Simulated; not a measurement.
# O4Rb2La2, a composed functional: a self-consistent calculation at fixed positions

Program: an electronic-structure code (development build), plane waves with its own PAW datasets. The cell is a known structure type with other elements put in, at an estimated volume. It was generated, and needn't be a real material.

## Input

Lengths are in Å, energies in eV and positions fractional. Keys for the starting density, mixing and convergence are left out.

```yaml
crystal:
  lattice:
    - [3.607967, 0.0, 0.0]
    - [-1.803983, 3.124596, 0.0]
    - [0.0, 0.0, 13.480748]
  atoms:
    - { symbol: O, position: [0.3333, 0.6667, 0.43] }
    - { symbol: O, position: [0.6666, 0.3333, 0.93] }
    - { symbol: O, position: [0.3333, 0.6667, 0.07] }
    - { symbol: O, position: [0.6667, 0.3334, 0.57] }
    - { symbol: Rb, position: [0.6667, 0.3333, 0.25] }
    - { symbol: Rb, position: [0.3334, 0.6667, 0.75] }
    - { symbol: La, position: [0.0, 0.0, 0.5] }
    - { symbol: La, position: [0.0, 0.0, 0.0] }
kpoints:
  mp_grid: { grid: [6, 6, 2], shift: [0.0, 0.0, 0.5] }
magnetization:
  spin_polarized: false
scf:
  occupations: { method: fermi_dirac }
  lower_state_search: "off"
hamiltonian:
  pseudopotentials: { kind: paw }
  xc: { exchange: slater, correlation: none }
basis:
  ecutwfc: 420
```

## Result

- Free energy: -20177.6945 eV per cell, -2522.2118 eV per atom (its zero depends on the PAW datasets)
- Energy extrapolated to zero smearing: -20177.6944 eV per cell
- Valence electrons: 64
- k-points at the start of the run: 36
- Spin: not polarised

Electrons near each atom are the smooth valence density's integral over a sphere (radii in Å: O 0.95, Rb 1.40, La 1.40). The spheres may overlap, only waves up to 11 Å⁻¹ are summed, and the values aren't ionic charges.

| Atom | Electrons |
|---|---|
| O 1 | 5.65 |
| O 2 | 5.65 |
| O 3 | 5.65 |
| O 4 | 5.65 |
| Rb 5 | 7.44 |
| Rb 6 | 7.44 |
| La 7 | 8.62 |
| La 8 | 8.62 |

Long-wave Fourier components of the smooth valence density, as the integral over the cell of the density times exp(-iG·r), in electrons:

| h k l | d, Å | Re | Im |
|---|---|---|---|
| 0 0 2 | 6.740 | 17.7 | 0.00 |
| 0 0 4 | 3.370 | 15.3 | 0.00 |
| 0 1 0 | 3.125 | -5.06 | 0.00 |
| 1 0 0 | 3.125 | -5.06 | 0.00 |
| 1 -1 0 | 3.125 | -5.06 | 0.00 |
| 0 1 1 | 3.044 | -0.47 | 0.00 |
| 0 1 -1 | 3.044 | 0.47 | 0.00 |
| 1 0 1 | 3.044 | 0.47 | 0.00 |
| 1 0 -1 | 3.044 | -0.47 | 0.00 |
| 1 -1 1 | 3.044 | -0.47 | 0.00 |
| 1 -1 -1 | 3.044 | 0.47 | 0.00 |
| 0 1 2 | 2.835 | 5.81 | 0.00 |
| 0 1 -2 | 2.835 | 5.81 | 0.00 |
| 1 0 2 | 2.835 | 5.81 | 0.00 |

This state isn't known to be the ground state.
